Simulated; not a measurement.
# Se2Lu2, r2SCAN: a self-consistent calculation at fixed positions

Program: an electronic-structure code (development build), plane waves with its own PAW datasets. The cell is strained, with displaced atoms. It was generated, and needn't be a real material.

## Input

Lengths are in Å, energies in eV and positions fractional. Keys for the starting density, mixing and convergence are left out.

```yaml
crystal:
  lattice:
    - [-2.747799, 5.481381, 2.66113]
    - [2.767078, -0.037601, 2.755611]
    - [2.719431, 2.721483, 0.010047]
  atoms:
    - { symbol: Se, position: [0.234364, 0.777316, 0.483544] }
    - { symbol: Se, position: [0.791008, 0.217071, 0.527463] }
    - { symbol: Lu, position: [0.005599, 0.904525, 0.007006] }
    - { symbol: Lu, position: [0.483871, 0.452258, 0.052337] }
kpoints:
  mp_grid: { grid: [3, 5, 6], shift: [0.5, 0.5, 0.5] }
magnetization:
  spin_polarized: false
scf:
  occupations: { method: fermi_dirac, width: 0.0473 }
  lower_state_search: "off"
hamiltonian:
  pseudopotentials: { kind: paw }
  xc: r2scan
basis:
  ecutwfc: 500
```

## Result

- Free energy: -40449.0723 eV per cell, -10112.2681 eV per atom (its zero depends on the PAW datasets)
- Energy extrapolated to zero smearing: -40449.0666 eV per cell
- Valence electrons: 82
- k-points at the start of the run: 45
- Spin: not polarised

Electrons near each atom are the smooth valence density's integral over a sphere (radii in Å: Se 1.40, Lu 1.40). The spheres may overlap, only waves up to 11 Å⁻¹ are summed, and the values aren't ionic charges.

| Atom | Electrons |
|---|---|
| Se 1 | 15.57 |
| Se 2 | 15.45 |
| Lu 3 | 23.37 |
| Lu 4 | 22.98 |

Long-wave Fourier components of the smooth valence density, as its integral over the cell times exp(-iG·r), in electrons:

| h k l | d, Å | Re | Im |
|---|---|---|---|
| 1 0 0 | 6.273 | 5.25 | -3.50 |
| 0 1 0 | 3.326 | 2.07 | 5.00 |
| 0 1 1 | 3.303 | -3.88 | 10.2 |
| 1 0 1 | 3.296 | -6.71 | 3.47 |
| 1 -1 0 | 3.209 | 10.7 | -12.1 |
| 1 1 1 | 3.151 | 10.7 | 12.3 |
| 2 0 0 | 3.136 | 14.1 | 5.71 |
| 0 0 1 | 3.136 | 12.0 | -5.71 |
| 2 0 1 | 2.740 | 50.0 | -7.37 |
| 1 -1 -1 | 2.738 | 49.5 | -8.23 |
| 1 1 0 | 2.726 | 49.0 | 13.8 |
| 2 -1 0 | 2.543 | -13.3 | -6.35 |
| 2 1 1 | 2.495 | -7.17 | 5.53 |
| 1 0 -1 | 2.483 | 0.67 | -6.16 |

This state isn't known to be the ground state.
